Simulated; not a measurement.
# Br6K2, r2SCAN: a self-consistent calculation at fixed positions

Program: an electronic-structure code (development build), plane waves with its own PAW datasets. The cell is a known structure type with other elements put in, then strained and with its atoms displaced. It was generated, and needn't be a real material.

## Input

Lengths are in Å, energies in eV and positions fractional. Keys for the starting density, mixing and convergence are left out.

```yaml
crystal:
  lattice:
    - [6.946178, -0.211742, 0.023506]
    - [3.284033, 5.868982, -0.037864]
    - [3.414692, 1.828889, 6.708739]
  atoms:
    - { symbol: Br, position: [0.047831, 0.896896, 0.793702] }
    - { symbol: Br, position: [0.912595, 0.060331, 0.235571] }
    - { symbol: Br, position: [0.287688, 0.428037, 0.265351] }
    - { symbol: Br, position: [0.707356, 0.580043, 0.775883] }
    - { symbol: K, position: [0.308858, 0.868113, 0.007626] }
    - { symbol: K, position: [0.65768, 0.213494, 0.018525] }
    - { symbol: Br, position: [0.61647, 0.726078, 0.245143] }
    - { symbol: Br, position: [0.450686, 0.231546, 0.740033] }
kpoints:
  mp_grid: { grid: [3, 3, 3], shift: [0.0, 0.0, 0.0] }
magnetization:
  spin_polarized: false
scf:
  occupations: { method: tetrahedron }
  lower_state_search: "off"
hamiltonian:
  pseudopotentials: { kind: paw }
  xc: r2scan
basis:
  ecutwfc: 500
```

## Result

- Free energy: -19841.7090 eV per cell, -2480.2136 eV per atom (its zero depends on the PAW datasets)
- Valence electrons: 60
- k-points at the start of the run: 14
- Spin: not polarised

Electrons near each atom are the smooth valence density's integral over a sphere (radii in Å: Br 1.40, K 1.40). The spheres may overlap, only waves up to 11 Å⁻¹ are summed, and the values aren't ionic charges.

| Atom | Electrons |
|---|---|
| Br 1 | 5.88 |
| Br 2 | 6.01 |
| Br 3 | 5.94 |
| Br 4 | 5.97 |
| K 5 | 8.09 |
| K 6 | 8.21 |
| Br 7 | 5.83 |
| Br 8 | 5.90 |

Long-wave Fourier components of the smooth valence density, as its integral over the cell times exp(-iG·r), in electrons:

| h k l | d, Å | Re | Im |
|---|---|---|---|
| 0 0 1 | 6.713 | 17.7 | -1.51 |
| 1 0 0 | 5.876 | -8.85 | 2.52 |
| 0 1 0 | 5.746 | 6.18 | -0.27 |
| 1 1 1 | 5.602 | 10.5 | -3.06 |
| 1 0 1 | 5.285 | -5.01 | 0.30 |
| 0 1 1 | 5.096 | 7.56 | 0.41 |
| 1 1 0 | 5.064 | 10.6 | 1.83 |
| 0 1 -1 | 3.879 | 6.47 | -0.16 |
| 1 0 -1 | 3.878 | -3.85 | 0.65 |
| 1 1 2 | 3.804 | 5.84 | -3.55 |
| 1 -1 0 | 3.546 | 1.89 | -5.18 |
| 2 1 1 | 3.468 | -4.23 | 1.54 |
| 1 0 2 | 3.390 | -2.20 | -0.45 |
| 1 2 1 | 3.361 | -1.20 | -5.49 |

This state isn't known to be the ground state.
